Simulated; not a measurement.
# RuZr, a composed functional: a self-consistent calculation at fixed positions

Program: an electronic-structure code (development build), plane waves with its own PAW datasets. The cell is a slab in vacuum. It was generated, and needn't be a real material.

## Input

Lengths are in Å, energies in eV and positions fractional. Keys for the starting density, mixing and convergence are left out.

```yaml
crystal:
  lattice:
    - [4.44091, 0.0, 0.0]
    - [0.034574, -3.176805, 0.0]
    - [0.0, 0.0, 12.567129]
  atoms:
    - { symbol: Ru, position: [0.699562, 0.006737, 0.099494] }
    - { symbol: Zr, position: [0.243924, 0.518212, 0.102146] }
kpoints:
  mp_grid: { grid: [4, 6, 1], shift: [0.5, 0.0, 0.0] }
magnetization:
  spin_polarized: false
scf:
  occupations: { method: fermi_dirac }
  lower_state_search: "off"
hamiltonian:
  pseudopotentials: { kind: paw }
  xc: { exchange: r2scan, correlation: pbesol }
basis:
  ecutwfc: 500
```

## Result

- Free energy: -10097.0265 eV per cell, -5048.5133 eV per atom (its zero depends on the PAW datasets)
- Energy extrapolated to zero smearing: -10096.9666 eV per cell
- Valence electrons: 28
- k-points at the start of the run: 12
- Spin: not polarised

Electrons near each atom are the smooth valence density's integral over a sphere (radii in Å: Ru 1.40, Zr 1.40). The spheres may overlap, only waves up to 11 Å⁻¹ are summed, and the values aren't ionic charges.

| Atom | Electrons |
|---|---|
| Ru 1 | 15.09 |
| Zr 2 | 10.02 |

Long-wave Fourier components of the smooth valence density, as its integral over the cell times exp(-iG·r), in electrons:

| h k l | d, Å | Re | Im |
|---|---|---|---|
| 0 0 1 | 12.567 | 21.7 | -15.9 |
| 0 0 2 | 6.284 | 7.26 | -22.9 |
| 1 0 0 | 4.441 | -3.75 | 3.94 |
| 0 0 3 | 4.189 | -6.49 | -19.3 |
| 1 0 1 | 4.187 | -0.80 | 5.29 |
| 1 0 -1 | 4.187 | -5.09 | 1.06 |
| 1 0 2 | 3.627 | 2.23 | 4.45 |
| 1 0 -2 | 3.627 | -4.33 | -1.80 |
| 0 1 0 | 3.177 | 4.14 | 0.28 |
| 0 0 4 | 3.142 | -13.6 | -9.56 |
| 0 1 1 | 3.080 | 3.48 | -2.08 |
| 0 1 -1 | 3.080 | 3.15 | 2.50 |
| 1 0 3 | 3.047 | 3.93 | 2.06 |
| 1 0 -3 | 3.047 | -2.25 | -3.38 |

This state isn't known to be the ground state.
